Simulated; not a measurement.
# Ru, PBE: a self-consistent calculation at fixed positions

Program: an electronic-structure code (development build), plane waves with its own PAW datasets. The system is an isolated atom, molecule or cluster in a periodic box.

## Input

Lengths are in Å, energies in eV and positions fractional. Keys for the starting density, mixing and convergence are left out.

```yaml
crystal:
  lattice:
    - [5.370275, 0.0, 0.0]
    - [0.0, 6.422618, 0.0]
    - [0.0, 0.0, 6.704366]
  atoms:
    - { symbol: Ru, position: [0.946628, 0.094289, 0.649168] }
kpoints:
  mp_grid: { grid: [1, 1, 1], shift: [0.0, 0.0, 0.0] }
magnetization:
  spin_polarized: false
scf:
  occupations: { method: fermi_dirac }
  lower_state_search: "off"
hamiltonian:
  pseudopotentials: { kind: paw }
  xc: pbe
basis:
  ecutwfc: 420
```

## Result

- Free energy: -5870.7747 eV per cell, -5870.7747 eV per atom (its zero depends on the PAW datasets)
- Energy extrapolated to zero smearing: -5870.4297 eV per cell
- Valence electrons: 16
- k-points at the start of the run: 1
- Spin: not polarised

Electrons near each atom are the smooth valence density's integral over a sphere (radii in Å: Ru 1.40). The spheres may overlap, only waves up to 11 Å⁻¹ are summed, and the values aren't ionic charges.

| Atom | Electrons |
|---|---|
| Ru 1 | 14.50 |

Long-wave Fourier components of the smooth valence density, as its integral over the cell times exp(-iG·r), in electrons:

| h k l | d, Å | Re | Im |
|---|---|---|---|
| 0 0 1 | 6.704 | -8.43 | 11.5 |
| 0 1 0 | 6.423 | 11.7 | -7.87 |
| 1 0 0 | 5.370 | 12.6 | 4.38 |
| 0 1 1 | 4.638 | -0.52 | 12.7 |
| 0 1 -1 | 4.638 | -12.0 | -4.30 |
| 1 0 1 | 4.191 | -9.95 | 6.83 |
| 1 0 -1 | 4.191 | -3.54 | -11.5 |
| 1 1 0 | 4.120 | 11.6 | -3.04 |
| 1 -1 0 | 4.120 | 7.17 | 9.57 |
| 1 1 1 | 3.510 | -4.01 | 10.1 |
| 1 1 -1 | 3.510 | -8.48 | -6.86 |
| 1 -1 1 | 3.510 | -10.9 | 0.10 |
| 1 -1 -1 | 3.510 | 3.16 | -10.4 |
| 0 0 2 | 3.352 | -3.20 | -10.2 |

This state isn't known to be the ground state.
